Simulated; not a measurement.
# CaMg2Sb2, r2SCAN: a self-consistent calculation at fixed positions

Program: an electronic-structure code (development build), plane waves with its own PAW datasets. The cell is a known structure type with other elements put in, then strained and with its atoms displaced. It was generated, and needn't be a real material.

## Input

Lengths are in Å, energies in eV and positions fractional. Keys for the starting density, mixing and convergence are left out.

```yaml
crystal:
  lattice:
    - [2.259901, 3.841796, -0.021455]
    - [-2.238855, 3.829645, -0.009628]
    - [-0.01943, -0.029482, 7.351467]
  atoms:
    - { symbol: Ca, position: [0.023506, 0.05091, 0.000463] }
    - { symbol: Mg, position: [0.347186, 0.3576, 0.6326] }
    - { symbol: Mg, position: [0.616529, 0.72181, 0.365223] }
    - { symbol: Sb, position: [0.304361, 0.411042, 0.248488] }
    - { symbol: Sb, position: [0.621611, 0.643321, 0.763831] }
kpoints:
  mp_grid: { grid: [5, 5, 3], shift: [0.0, 0.0, 0.0] }
magnetization:
  spin_polarized: false
scf:
  occupations: { method: fermi_dirac }
  lower_state_search: "off"
hamiltonian:
  pseudopotentials: { kind: paw }
  xc: r2scan
basis:
  ecutwfc: 500
```

## Result

- Free energy: -18675.7843 eV per cell, -3735.1569 eV per atom (its zero depends on the PAW datasets)
- Energy extrapolated to zero smearing: -18675.7842 eV per cell
- Valence electrons: 60
- k-points at the start of the run: 38
- Spin: not polarised

Electrons near each atom are the smooth valence density's integral over a sphere (radii in Å: Ca 1.40, Mg 1.40, Sb 1.40). The spheres may overlap, only waves up to 11 Å⁻¹ are summed, and the values aren't ionic charges.

| Atom | Electrons |
|---|---|
| Ca 1 | 8.48 |
| Mg 2 | 9.14 |
| Mg 3 | 9.05 |
| Sb 4 | 13.43 |
| Sb 5 | 13.46 |

Long-wave Fourier components of the smooth valence density, as the integral over the cell of the density times exp(-iG·r), in electrons:

| h k l | d, Å | Re | Im |
|---|---|---|---|
| 0 0 1 | 7.351 | -2.20 | -0.15 |
| 1 0 0 | 3.890 | -15.1 | -4.91 |
| 0 1 0 | 3.872 | -15.8 | 2.23 |
| 1 1 0 | 3.836 | -3.61 | -2.40 |
| 0 0 2 | 3.676 | -16.0 | 1.56 |
| 1 0 -1 | 3.450 | 20.1 | 3.29 |
| 0 1 1 | 3.426 | 6.06 | -2.49 |
| 1 0 1 | 3.426 | 4.07 | -2.46 |
| 0 1 -1 | 3.425 | 12.5 | -2.05 |
| 1 1 -1 | 3.412 | -0.12 | -6.80 |
| 1 1 1 | 3.389 | 18.8 | -1.53 |
| 1 0 -2 | 2.683 | 25.5 | 3.45 |
| 0 1 2 | 2.666 | 4.10 | -1.60 |
| 0 1 -2 | 2.665 | 29.9 | -6.06 |

This state isn't known to be the ground state.
